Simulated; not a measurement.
# ErB2Ru3, PBEsol: a self-consistent calculation at fixed positions

Program: an electronic-structure code (development build), plane waves with its own PAW datasets. The cell is a known structure type with other elements put in, at an estimated volume. It was generated, and needn't be a real material.

## Input

Lengths are in Å, energies in eV and positions fractional. Keys for the starting density, mixing and convergence are left out.

```yaml
crystal:
  lattice:
    - [5.440137, 0.0, 0.0]
    - [-2.720069, 4.7113, 0.0]
    - [0.0, 0.0, 2.994898]
  atoms:
    - { symbol: Er, position: [0.0, 0.0, 0.0] }
    - { symbol: B, position: [0.3333, 0.6667, 0.0] }
    - { symbol: B, position: [0.6666, 0.3333, 0.0] }
    - { symbol: Ru, position: [0.5, 0.0, 0.5] }
    - { symbol: Ru, position: [0.5, 0.5, 0.5] }
    - { symbol: Ru, position: [0.0, 0.5, 0.5] }
kpoints:
  mp_grid: { grid: [4, 4, 6], shift: [0.0, 0.0, 0.5] }
magnetization:
  spin_polarized: false
scf:
  occupations: { method: fermi_dirac }
  lower_state_search: "off"
hamiltonian:
  pseudopotentials: { kind: paw }
  xc: pbesol
basis:
  ecutwfc: 420
```

## Result

- Free energy: -29729.8473 eV per cell, -4954.9745 eV per atom (its zero depends on the PAW datasets)
- Energy extrapolated to zero smearing: -29729.5492 eV per cell
- Valence electrons: 76
- k-points at the start of the run: 21
- Spin: not polarised

Electrons near each atom are the smooth valence density's integral over a sphere (radii in Å: Er 1.40, B 1.15, Ru 1.40). The spheres may overlap, only waves up to 11 Å⁻¹ are summed, and the values aren't ionic charges.

| Atom | Electrons |
|---|---|
| Er 1 | 20.13 |
| B 2 | 3.23 |
| B 3 | 3.23 |
| Ru 4 | 15.57 |
| Ru 5 | 15.57 |
| Ru 6 | 15.57 |

Long-wave Fourier components of the smooth valence density, as its integral over the cell times exp(-iG·r), in electrons:

| h k l | d, Å | Re | Im |
|---|---|---|---|
| 0 1 0 | 4.711 | 3.09 | 0.00 |
| 1 0 0 | 4.711 | 3.09 | 0.00 |
| 1 -1 0 | 4.711 | 3.09 | 0.00 |
| 0 0 1 | 2.995 | -11.6 | 0.00 |
| 1 1 0 | 2.720 | 6.97 | 0.00 |
| 1 -2 0 | 2.720 | 6.97 | 0.00 |
| 2 -1 0 | 2.720 | 6.97 | 0.00 |
| 0 1 1 | 2.527 | 19.8 | 0.00 |
| 0 1 -1 | 2.527 | 19.8 | 0.00 |
| 1 0 1 | 2.527 | 19.8 | 0.00 |
| 1 0 -1 | 2.527 | 19.8 | 0.00 |
| 1 -1 1 | 2.527 | 19.8 | 0.00 |
| 1 -1 -1 | 2.527 | 19.8 | 0.00 |
| 0 2 0 | 2.356 | 33.2 | 0.00 |

This state isn't known to be the ground state.
